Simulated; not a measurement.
# Pb2Ti2O6, r2SCAN +U: a self-consistent calculation at fixed positions

Program: an electronic-structure code (development build), plane waves with its own PAW datasets. The cell matches entry 1011028 of the Crystallography Open Database, at 1.005 times its volume per atom.

## Input

Lengths are in Å, energies in eV and positions fractional. Keys for the starting density, mixing and convergence are left out.

```yaml
crystal:
  lattice:
    - [4.00667923, 0.0, 0.0]
    - [0.0, 8.43606312, 0.0]
    - [0.0, 0.0, 3.8814705]
  atoms:
    - { symbol: Pb, position: [0.0, 0.0, 0.0] }
    - { symbol: Pb, position: [0.0, 0.5, 0.0] }
    - { symbol: Ti, position: [0.5, 0.25, 0.5] }
    - { symbol: Ti, position: [0.5, 0.75, 0.5] }
    - { symbol: O, position: [0.5, 0.25, 0.0] }
    - { symbol: O, position: [0.5, 0.75, 0.0] }
    - { symbol: O, position: [0.5, 0.0, 0.5] }
    - { symbol: O, position: [0.5, 0.5, 0.5] }
    - { symbol: O, position: [0.0, 0.25, 0.5] }
    - { symbol: O, position: [0.0, 0.75, 0.5] }
kpoints:
  mp_grid: { grid: [5, 2, 5], shift: [0.0, 0.5, 0.0] }
magnetization:
  spin_polarized: true
scf:
  occupations: { method: gaussian, width: 0.2933 }
hamiltonian:
  pseudopotentials: { kind: paw }
  xc: r2scan
  hubbard:
    projectors: all-electron-ortho-atomic
    sites: [{ species: Ti, l: d, u_eff: 5.89 }]
basis:
  ecutwfc: 500
```

## Result

- Free energy: -32261.5310 eV per cell, -3226.1531 eV per atom (its zero depends on the PAW datasets)
- Energy extrapolated to zero smearing: -32261.5310 eV per cell
- Valence electrons: 88
- k-points at the start of the run: 9
- Spin: collinear, with every site's spin moment under 0.01 μB

Electrons near each atom are the smooth valence density's integral over a sphere (radii in Å: Pb 1.40, Ti 1.40, O 0.95). The spheres may overlap, only waves up to 11 Å⁻¹ are summed, and the values aren't ionic charges.

| Atom | Electrons |
|---|---|
| Pb 1 | 11.73 |
| Pb 2 | 11.73 |
| Ti 3 | 11.37 |
| Ti 4 | 11.37 |
| O 5 | 5.77 |
| O 6 | 5.77 |
| O 7 | 5.67 |
| O 8 | 5.67 |
| O 9 | 5.73 |
| O 10 | 5.73 |

Long-wave Fourier components of the smooth valence density, as the integral over the cell of the density times exp(-iG·r), in electrons:

| h k l | d, Å | Re | Im |
|---|---|---|---|
| 0 2 0 | 4.218 | -8.52 | 0.00 |
| 1 0 0 | 4.007 | -8.48 | 0.00 |
| 0 0 1 | 3.881 | -8.45 | 0.00 |
| 1 2 0 | 2.905 | 19.1 | 0.00 |
| 1 -2 0 | 2.905 | 19.1 | 0.00 |
| 0 2 1 | 2.856 | 18.8 | 0.00 |
| 0 2 -1 | 2.856 | 18.8 | 0.00 |
| 1 0 1 | 2.788 | 18.3 | 0.00 |
| 1 0 -1 | 2.788 | 18.3 | 0.00 |
| 1 2 1 | 2.326 | 21.9 | 0.00 |
| 1 2 -1 | 2.326 | 21.9 | 0.00 |
| 1 -2 1 | 2.326 | 21.9 | 0.00 |
| 1 -2 -1 | 2.326 | 21.9 | 0.00 |
| 0 4 0 | 2.109 | 39.3 | 0.00 |

This state isn't known to be the ground state.
